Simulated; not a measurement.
# Cs2Lu2Cd2Te6, PBE: a self-consistent calculation at fixed positions

Program: an electronic-structure code (development build), plane waves with its own PAW datasets. The cell is a slab in vacuum. It was generated, and needn't be a real material.

## Input

Lengths are in Å, energies in eV and positions fractional. Keys for the starting density, mixing and convergence are left out.

```yaml
crystal:
  lattice:
    - [4.442567, 0.0, 0.0]
    - [1.820021, 8.122775, 0.0]
    - [0.0, 0.0, 26.39323298]
  atoms:
    - { symbol: Cs, position: [0.804065, 0.48107, 0.54331979] }
    - { symbol: Cs, position: [0.199015, 0.492305, 0.32777387] }
    - { symbol: Lu, position: [0.991267, 0.931078, 0.6613331] }
    - { symbol: Lu, position: [0.928367, 0.948463, 0.4267805] }
    - { symbol: Cd, position: [0.428327, 0.051455, 0.5433473] }
    - { symbol: Cd, position: [0.575775, 0.903253, 0.32205225] }
    - { symbol: Te, position: [0.377217, 0.182528, 0.63444588] }
    - { symbol: Te, position: [0.534669, 0.754448, 0.40298323] }
    - { symbol: Te, position: [0.56246, 0.707976, 0.67794775] }
    - { symbol: Te, position: [0.339122, 0.230078, 0.45105994] }
    - { symbol: Te, position: [0.070857, 0.854754, 0.54402422] }
    - { symbol: Te, position: [0.912743, 0.140762, 0.32432193] }
kpoints:
  mp_grid: { grid: [4, 3, 1], shift: [0.0, 0.0, 0.0] }
magnetization:
  spin_polarized: false
scf:
  occupations: { method: fermi_dirac }
  lower_state_search: "off"
hamiltonian:
  pseudopotentials: { kind: paw }
  xc: pbe
efield:
  axis: 3
  dipole_correction: true
basis:
  ecutwfc: 420
```

## Result

- Free energy: -99202.9427 eV per cell, -8266.9119 eV per atom (its zero depends on the PAW datasets)
- Energy extrapolated to zero smearing: -99202.8648 eV per cell
- Valence electrons: 204
- k-points at the start of the run: 7
- Spin: not polarised

Electrons near each atom are the smooth valence density's integral over a sphere (radii in Å: Cs 1.40, Lu 1.40, Cd 1.40, Te 1.40). The spheres may overlap, only waves up to 11 Å⁻¹ are summed, and the values aren't ionic charges.

| Atom | Electrons |
|---|---|
| Cs 1 | 6.69 |
| Cs 2 | 6.70 |
| Lu 3 | 22.75 |
| Lu 4 | 22.83 |
| Cd 5 | 18.92 |
| Cd 6 | 18.83 |
| Te 7 | 14.19 |
| Te 8 | 14.40 |
| Te 9 | 14.16 |
| Te 10 | 14.14 |
| Te 11 | 14.27 |
| Te 12 | 14.14 |

Long-wave Fourier components of the smooth valence density, as its integral over the cell times exp(-iG·r), in electrons:

| h k l | d, Å | Re | Im |
|---|---|---|---|
| 0 0 1 | 26.393 | -144 | -5.43 |
| 0 0 2 | 13.197 | 21.7 | 5.58 |
| 0 0 3 | 8.798 | 53.2 | -4.03 |
| 0 1 0 | 8.123 | 84.3 | 21.7 |
| 0 1 1 | 7.763 | -67.3 | -13.3 |
| 0 1 -1 | 7.763 | -55.1 | -8.85 |
| 0 1 2 | 6.917 | 11.8 | -8.79 |
| 0 1 -2 | 6.917 | 13.7 | -9.79 |
| 0 0 4 | 6.598 | -36.2 | 6.91 |
| 0 1 3 | 5.968 | 34.5 | 20.2 |
| 0 1 -3 | 5.968 | 5.06 | 17.0 |
| 0 0 5 | 5.279 | -18.3 | -10.4 |
| 0 1 4 | 5.122 | -32.5 | -8.57 |
| 0 1 -4 | 5.122 | -0.71 | -12.5 |

This state isn't known to be the ground state.
